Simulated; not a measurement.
# Eu2F4, PBE +U: a self-consistent calculation at fixed positions

Program: an electronic-structure code (development build), plane waves with its own PAW datasets. The cell is a known structure type with other elements put in, at an estimated volume. It was generated, and needn't be a real material.

## Input

Lengths are in Å, energies in eV and positions fractional. Keys for the starting density, mixing and convergence are left out.

```yaml
crystal:
  lattice:
    - [2.91710831, 2.91710831, 0.0]
    - [-2.91710831, 2.91710831, 0.0]
    - [0.0, 0.0, 5.83421662]
  atoms:
    - { symbol: Eu, position: [0.0, 0.0, 0.0], spin: 7.0 }
    - { symbol: Eu, position: [0.5, 0.5, 0.5], spin: -7.0 }
    - { symbol: F, position: [0.5, 0.0, 0.25] }
    - { symbol: F, position: [0.0, 0.5, 0.75] }
    - { symbol: F, position: [0.5, 0.0, 0.75] }
    - { symbol: F, position: [0.0, 0.5, 0.25] }
kpoints:
  mp_grid: { grid: [4, 4, 3], shift: [0.0, 0.0, 0.5] }
magnetization:
  spin_polarized: true
scf:
  occupations: { method: fermi_dirac }
hamiltonian:
  pseudopotentials: { kind: paw }
  xc: pbe
  hubbard:
    projectors: all-electron-ortho-atomic
    sites: [{ species: Eu, l: f, u_eff: 6.27 }]
basis:
  ecutwfc: 420
```

## Result

- Free energy: -20777.6210 eV per cell, -3462.9368 eV per atom (its zero depends on the PAW datasets)
- Energy extrapolated to zero smearing: -20777.6210 eV per cell
- Valence electrons: 62
- k-points at the start of the run: 12
- Spin: collinear
- Total spin moment of the cell: about 0.0 μB

Electrons near each atom are the smooth valence density's integral over a sphere (radii in Å: Eu 1.40, F 0.96). The spheres may overlap, only waves up to 11 Å⁻¹ are summed, and the values aren't ionic charges. The spin moments are the program's own, from other spheres that don't overlap.

| Atom | Electrons | Spin moment, μB |
|---|---|---|
| Eu 1 | 14.87 | 6.79 |
| Eu 2 | 14.87 | -6.79 |
| F 3 | 6.72 | 0.00 |
| F 4 | 6.72 | 0.00 |
| F 5 | 6.72 | 0.00 |
| F 6 | 6.72 | 0.00 |

Long-wave Fourier components of the smooth valence density, as its integral over the cell times exp(-iG·r), in electrons:

| h k l | d, Å | Re | Im |
|---|---|---|---|
| 0 1 1 | 3.368 | 21.7 | 0.00 |
| 0 1 -1 | 3.368 | 21.7 | 0.00 |
| 1 0 1 | 3.368 | 21.7 | 0.00 |
| 1 0 -1 | 3.368 | 21.7 | 0.00 |
| 0 0 2 | 2.917 | -2.59 | 0.00 |
| 1 1 0 | 2.917 | -2.59 | 0.00 |
| 1 -1 0 | 2.917 | -2.59 | 0.00 |
| 0 2 0 | 2.063 | 29.4 | 0.00 |
| 1 1 2 | 2.063 | 29.4 | 0.00 |
| 1 1 -2 | 2.063 | 29.4 | 0.00 |
| 1 -1 2 | 2.063 | 29.4 | 0.00 |
| 1 -1 -2 | 2.063 | 29.4 | 0.00 |
| 2 0 0 | 2.063 | 29.4 | 0.00 |
| 1 2 1 | 1.759 | 9.68 | 0.00 |

This state isn't known to be the ground state.
